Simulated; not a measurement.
# BaCaMn4O8, a composed functional: a self-consistent calculation at fixed positions

Program: an electronic-structure code (development build), plane waves with its own PAW datasets. The cell is a known structure type with other elements put in, at an estimated volume. It was generated, and needn't be a real material.

## Input

Lengths are in Å, energies in eV and positions fractional. Keys for the starting density, mixing and convergence are left out.

```yaml
crystal:
  lattice:
    - [5.42297857, 0.0, 0.0]
    - [-2.71148978, 4.69643828, 0.0]
    - [0.0, 0.0, 7.7257639]
  atoms:
    - { symbol: Ba, position: [0.0, 0.0, 0.0] }
    - { symbol: Ca, position: [0.0, 0.0, 0.5] }
    - { symbol: Mn, position: [0.3333, 0.6667, 0.2364] }
    - { symbol: Mn, position: [0.3333, 0.6667, 0.7636] }
    - { symbol: Mn, position: [0.6667, 0.3333, 0.7636] }
    - { symbol: Mn, position: [0.6667, 0.3333, 0.2364] }
    - { symbol: O, position: [0.3333, 0.6667, 0.0] }
    - { symbol: O, position: [0.6667, 0.3333, 0.0] }
    - { symbol: O, position: [0.3297, 0.0, 0.3092] }
    - { symbol: O, position: [0.0, 0.3297, 0.3092] }
    - { symbol: O, position: [0.6703, 0.6703, 0.3092] }
    - { symbol: O, position: [0.0, 0.6703, 0.6908] }
    - { symbol: O, position: [0.6703, 0.0, 0.6908] }
    - { symbol: O, position: [0.3297, 0.3297, 0.6908] }
kpoints:
  mp_grid: { grid: [4, 4, 3], shift: [0.0, 0.0, 0.0] }
magnetization:
  spin_polarized: false
scf:
  occupations: { method: fermi_dirac }
  lower_state_search: "off"
hamiltonian:
  pseudopotentials: { kind: paw }
  xc: { exchange: b88, correlation: lda }
basis:
  ecutwfc: 420
```

## Result

- Free energy: -28227.4270 eV per cell, -2016.2448 eV per atom (its zero depends on the PAW datasets)
- Energy extrapolated to zero smearing: -28227.2096 eV per cell
- Valence electrons: 128
- k-points at the start of the run: 17
- Spin: not polarised

Electrons near each atom are the smooth valence density's integral over a sphere (radii in Å: Ba 1.40, Ca 1.40, Mn 1.40, O 0.95). The spheres may overlap, only waves up to 11 Å⁻¹ are summed, and the values aren't ionic charges.

| Atom | Electrons |
|---|---|
| Ba 1 | 7.34 |
| Ca 2 | 8.63 |
| Mn 3 | 15.36 |
| Mn 4 | 15.36 |
| Mn 5 | 15.36 |
| Mn 6 | 15.36 |
| O 7 | 5.71 |
| O 8 | 5.71 |
| O 9 | 5.69 |
| O 10 | 5.69 |
| O 11 | 5.69 |
| O 12 | 5.69 |
| O 13 | 5.69 |
| O 14 | 5.69 |

Long-wave Fourier components of the smooth valence density, as its integral over the cell times exp(-iG·r), in electrons:

| h k l | d, Å | Re | Im |
|---|---|---|---|
| 0 0 1 | 7.726 | 2.97 | 0.00 |
| 0 1 0 | 4.696 | -16.4 | 0.00 |
| 1 0 0 | 4.696 | -16.4 | 0.00 |
| 1 -1 0 | 4.696 | -16.5 | 0.00 |
| 0 1 1 | 4.013 | -9.09 | 0.00 |
| 0 1 -1 | 4.013 | -9.09 | 0.00 |
| 1 0 1 | 4.013 | -9.09 | 0.00 |
| 1 0 -1 | 4.013 | -9.09 | 0.00 |
| 1 -1 1 | 4.013 | -9.10 | 0.00 |
| 1 -1 -1 | 4.013 | -9.10 | 0.00 |
| 0 0 2 | 3.863 | -46.7 | 0.00 |
| 0 1 2 | 2.983 | 24.5 | 0.00 |
| 0 1 -2 | 2.983 | 24.5 | 0.00 |
| 1 0 2 | 2.983 | 24.5 | 0.00 |

This state isn't known to be the ground state.
